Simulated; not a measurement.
# TbS2Rb, a composed functional: a self-consistent calculation at fixed positions

Program: an electronic-structure code (development build), plane waves with its own PAW datasets. The cell matches entry 4030797 of the Crystallography Open Database, at 1.021 times its volume per atom.

## Input

Lengths are in Å, energies in eV and positions fractional. Keys for the starting density, mixing and convergence are left out.

```yaml
crystal:
  lattice:
    - [2.053925, 3.557498, 0.0]
    - [-2.053925, 3.557498, 0.0]
    - [-2.053925, 1.185829, 7.676714]
  atoms:
    - { symbol: Tb, position: [0.5, 0.0, 0.5] }
    - { symbol: S, position: [0.2315, 0.537, 0.6945] }
    - { symbol: S, position: [0.7685, 0.463, 0.3055] }
    - { symbol: Rb, position: [0.0, 0.0, 0.0] }
kpoints:
  mp_grid: { grid: [5, 5, 3], shift: [0.0, 0.0, 0.5] }
magnetization:
  spin_polarized: false
scf:
  occupations: { method: fermi_dirac }
  lower_state_search: standard
hamiltonian:
  pseudopotentials: { kind: paw }
  xc: { exchange: r2scan, correlation: pbesol }
basis:
  ecutwfc: 500
```

## Result

- Free energy: -15073.3696 eV per cell, -3768.3424 eV per atom (its zero depends on the PAW datasets)
- Energy extrapolated to zero smearing: -15073.3683 eV per cell
- Valence electrons: 40
- k-points at the start of the run: 24
- Spin: not polarised

Electrons near each atom are the smooth valence density's integral over a sphere (radii in Å: Tb 1.40, S 1.32, Rb 1.40). The spheres may overlap, only waves up to 11 Å⁻¹ are summed, and the values aren't ionic charges.

| Atom | Electrons |
|---|---|
| Tb 1 | 16.63 |
| S 2 | 5.41 |
| S 3 | 5.41 |
| Rb 4 | 7.49 |

Long-wave Fourier components of the smooth valence density, as its integral over the cell times exp(-iG·r), in electrons:

| h k l | d, Å | Re | Im |
|---|---|---|---|
| 0 0 1 | 7.677 | -13.2 | 0.00 |
| 0 0 2 | 3.838 | 13.0 | 0.00 |
| 0 1 1 | 3.516 | -6.95 | 0.00 |
| 1 1 0 | 3.516 | -6.97 | 0.00 |
| 1 0 0 | 3.516 | -6.97 | 0.00 |
| 1 0 -1 | 3.399 | 11.0 | 0.00 |
| 1 1 1 | 3.399 | 11.0 | 0.00 |
| 0 1 0 | 3.399 | 11.0 | 0.00 |
| 0 1 2 | 3.026 | 20.8 | 0.00 |
| 1 1 -1 | 3.026 | 20.8 | 0.00 |
| 1 0 1 | 3.026 | 20.8 | 0.00 |
| 1 0 -2 | 2.816 | -4.50 | 0.00 |
| 1 1 2 | 2.816 | -4.50 | 0.00 |
| 0 1 -1 | 2.816 | -4.50 | 0.00 |

This state isn't known to be the ground state.
